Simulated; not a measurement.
# SrCoO3, a composed functional: a self-consistent calculation at fixed positions

Program: an electronic-structure code (development build), plane waves with its own PAW datasets. The cell is a known structure type with other elements put in, at an estimated volume. It was generated, and needn't be a real material.

## Input

Lengths are in Å, energies in eV and positions fractional. Keys for the starting density, mixing and convergence are left out.

```yaml
crystal:
  lattice:
    - [3.97008077, 0.0, 0.0]
    - [0.0, 3.97008077, 0.0]
    - [0.0, 0.0, 3.97008077]
  atoms:
    - { symbol: Sr, position: [0.5, 0.5, 0.5] }
    - { symbol: Co, position: [0.0, 0.0, 0.0] }
    - { symbol: O, position: [0.5, 0.0, 0.0] }
    - { symbol: O, position: [0.0, 0.5, 0.0] }
    - { symbol: O, position: [0.0, 0.0, 0.5] }
kpoints:
  mp_grid: { grid: [5, 5, 5], shift: [0.0, 0.0, 0.0] }
magnetization:
  spin_polarized: false
scf:
  occupations: { method: fermi_dirac, width: 0.056 }
  lower_state_search: "off"
hamiltonian:
  pseudopotentials: { kind: paw }
  xc: { exchange: rpw86, correlation: lyp }
basis:
  ecutwfc: 420
```

## Result

- Free energy: -10457.0095 eV per cell, -2091.4019 eV per atom (its zero depends on the PAW datasets)
- Energy extrapolated to zero smearing: -10456.9393 eV per cell
- Valence electrons: 45
- k-points at the start of the run: 10
- Spin: not polarised

Electrons near each atom are the smooth valence density's integral over a sphere (radii in Å: Sr 1.40, Co 1.39, O 0.95). The spheres may overlap, only waves up to 11 Å⁻¹ are summed, and the values aren't ionic charges.

| Atom | Electrons |
|---|---|
| Sr 1 | 8.00 |
| Co 2 | 17.01 |
| O 3 | 5.60 |
| O 4 | 5.60 |
| O 5 | 5.60 |

Long-wave Fourier components of the smooth valence density, as its integral over the cell times exp(-iG·r), in electrons:

| h k l | d, Å | Re | Im |
|---|---|---|---|
| 0 0 1 | 3.970 | 12.9 | 0.00 |
| 0 1 0 | 3.970 | 12.9 | 0.00 |
| 1 0 0 | 3.970 | 12.9 | 0.00 |
| 0 1 1 | 2.807 | 11.9 | 0.00 |
| 0 1 -1 | 2.807 | 11.9 | 0.00 |
| 1 0 1 | 2.807 | 11.9 | 0.00 |
| 1 0 -1 | 2.807 | 11.9 | 0.00 |
| 1 1 0 | 2.807 | 11.9 | 0.00 |
| 1 -1 0 | 2.807 | 11.9 | 0.00 |
| 1 1 1 | 2.292 | -3.23 | 0.00 |
| 1 1 -1 | 2.292 | -3.23 | 0.00 |
| 1 -1 1 | 2.292 | -3.23 | 0.00 |
| 1 -1 -1 | 2.292 | -3.23 | 0.00 |
| 0 0 2 | 1.985 | 20.6 | 0.00 |

This state isn't known to be the ground state.
